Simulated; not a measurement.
# Ca2Cl2O4H4, PBE: a self-consistent calculation at fixed positions

Program: an electronic-structure code (development build), plane waves with its own PAW datasets. The cell is a known structure type with other elements put in, at an estimated volume. It was generated, and needn't be a real material.

## Input

Lengths are in Å, energies in eV and positions fractional. Keys for the starting density, mixing and convergence are left out.

```yaml
crystal:
  lattice:
    - [5.908497, 0.0, 0.0]
    - [0.0, 3.627368, 0.0]
    - [-2.425092, 0.0, 5.984257]
  atoms:
    - { symbol: Ca, position: [0.30639, 0.25, 0.12951] }
    - { symbol: Ca, position: [0.69361, 0.75, 0.87049] }
    - { symbol: Cl, position: [0.246, 0.75, 0.4378] }
    - { symbol: Cl, position: [0.754, 0.25, 0.5622] }
    - { symbol: O, position: [0.097, 0.75, 0.9173] }
    - { symbol: O, position: [0.903, 0.25, 0.0827] }
    - { symbol: O, position: [0.568, 0.75, 0.1625] }
    - { symbol: O, position: [0.432, 0.25, 0.8375] }
    - { symbol: H, position: [0.067042, 0.75, 0.765217] }
    - { symbol: H, position: [0.932958, 0.25, 0.234783] }
    - { symbol: H, position: [0.684051, 0.75, 0.307563] }
    - { symbol: H, position: [0.315949, 0.25, 0.692437] }
kpoints:
  mp_grid: { grid: [4, 5, 3], shift: [0.5, 0.5, 0.0] }
magnetization:
  spin_polarized: false
scf:
  occupations: { method: fermi_dirac }
  lower_state_search: "off"
hamiltonian:
  pseudopotentials: { kind: paw }
  xc: pbe
basis:
  ecutwfc: 420
```

## Result

- Free energy: -8132.1700 eV per cell, -677.6808 eV per atom (its zero depends on the PAW datasets)
- Energy extrapolated to zero smearing: -8132.0345 eV per cell
- Valence electrons: 62
- k-points at the start of the run: 18
- Spin: not polarised

Electrons near each atom are the smooth valence density's integral over a sphere (radii in Å: Ca 1.40, Cl 1.28, O 0.95, H 0.66). The spheres may overlap, only waves up to 11 Å⁻¹ are summed, and the values aren't ionic charges.

| Atom | Electrons |
|---|---|
| Ca 1 | 8.73 |
| Ca 2 | 8.73 |
| Cl 3 | 6.20 |
| Cl 4 | 6.20 |
| O 5 | 5.82 |
| O 6 | 5.82 |
| O 7 | 5.83 |
| O 8 | 5.83 |
| H 9 | 1.16 |
| H 10 | 1.16 |
| H 11 | 1.17 |
| H 12 | 1.17 |

Long-wave Fourier components of the smooth valence density, as its integral over the cell times exp(-iG·r), in electrons:

| h k l | d, Å | Re | Im |
|---|---|---|---|
| 0 0 1 | 5.984 | 15.8 | 0.00 |
| 1 0 0 | 5.476 | -5.54 | 0.00 |
| 1 0 -1 | 5.106 | 4.93 | 0.00 |
| 1 0 1 | 3.446 | -4.73 | 0.00 |
| 1 0 -2 | 3.175 | 5.73 | 0.00 |
| 0 1 1 | 3.102 | -2.40 | 0.00 |
| 0 1 -1 | 3.102 | 2.40 | 0.00 |
| 1 1 0 | 3.024 | -2.68 | 0.00 |
| 1 -1 0 | 3.024 | 2.68 | 0.00 |
| 0 0 2 | 2.992 | 3.04 | 0.00 |
| 1 1 -1 | 2.957 | -1.71 | 0.00 |
| 1 -1 -1 | 2.957 | 1.71 | 0.00 |
| 2 0 -1 | 2.943 | 2.91 | 0.00 |
| 2 0 0 | 2.738 | -5.58 | 0.00 |

This state isn't known to be the ground state.
